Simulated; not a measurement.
# In2ZnTe4, a composed functional: a self-consistent calculation at fixed positions

Program: an electronic-structure code (development build), plane waves with its own PAW datasets. The cell is a known structure type with other elements put in, then strained and with its atoms displaced. It was generated, and needn't be a real material.

## Input

Lengths are in Å, energies in eV and positions fractional. Keys for the starting density, mixing and convergence are left out.

```yaml
crystal:
  lattice:
    - [-0.011056, 6.104767, -0.006276]
    - [6.10016, -0.011056, -0.000423]
    - [3.044983, 3.053247, -6.217381]
  atoms:
    - { symbol: In, position: [0.483508, 0.477214, 0.999512] }
    - { symbol: Zn, position: [0.011913, 0.98903, 0.998325] }
    - { symbol: In, position: [0.731679, 0.252927, 0.512592] }
    - { symbol: Te, position: [0.383923, 0.395803, 0.747662] }
    - { symbol: Te, position: [0.615551, 0.108477, 0.262578] }
    - { symbol: Te, position: [0.884322, 0.889965, 0.742057] }
    - { symbol: Te, position: [0.124226, 0.61609, 0.247374] }
kpoints:
  mp_grid: { grid: [4, 4, 3], shift: [0.5, 0.5, 0.0] }
magnetization:
  spin_polarized: false
scf:
  occupations: { method: gaussian, width: 0.0143 }
  lower_state_search: "off"
hamiltonian:
  pseudopotentials: { kind: paw }
  xc: { exchange: rpbe, correlation: pbe }
basis:
  ecutwfc: 420
```

## Result

- Free energy: -42493.3965 eV per cell, -6070.4852 eV per atom (its zero depends on the PAW datasets)
- Energy extrapolated to zero smearing: -42493.3965 eV per cell
- Valence electrons: 102
- k-points at the start of the run: 24
- Spin: not polarised

Electrons near each atom are the smooth valence density's integral over a sphere (radii in Å: In 1.40, Zn 1.40, Te 1.40). The spheres may overlap, only waves up to 11 Å⁻¹ are summed, and the values aren't ionic charges.

| Atom | Electrons |
|---|---|
| In 1 | 11.69 |
| Zn 2 | 11.16 |
| In 3 | 11.68 |
| Te 4 | 14.35 |
| Te 5 | 14.20 |
| Te 6 | 14.21 |
| Te 7 | 14.26 |

Long-wave Fourier components of the smooth valence density, as its integral over the cell times exp(-iG·r), in electrons:

| h k l | d, Å | Re | Im |
|---|---|---|---|
| 0 0 1 | 6.214 | 9.06 | 1.02 |
| 1 0 1 | 5.484 | 0.34 | -13.1 |
| 0 1 1 | 5.476 | -0.24 | 9.65 |
| 0 1 0 | 5.476 | -0.11 | -10.5 |
| 1 0 0 | 5.475 | -1.78 | 8.11 |
| 1 -1 0 | 4.323 | 9.65 | -0.58 |
| 1 1 1 | 4.307 | 9.54 | 7.50 |
| 1 -1 1 | 3.551 | 26.1 | 41.8 |
| 1 -1 -1 | 3.546 | 26.1 | -42.9 |
| 1 1 2 | 3.543 | 24.8 | -41.0 |
| 1 1 0 | 3.537 | 27.2 | 45.3 |
| 1 0 2 | 3.431 | 0.53 | 5.35 |
| 0 1 2 | 3.427 | 1.06 | -8.28 |
| 0 1 -1 | 3.427 | -1.00 | 8.52 |

This state isn't known to be the ground state.
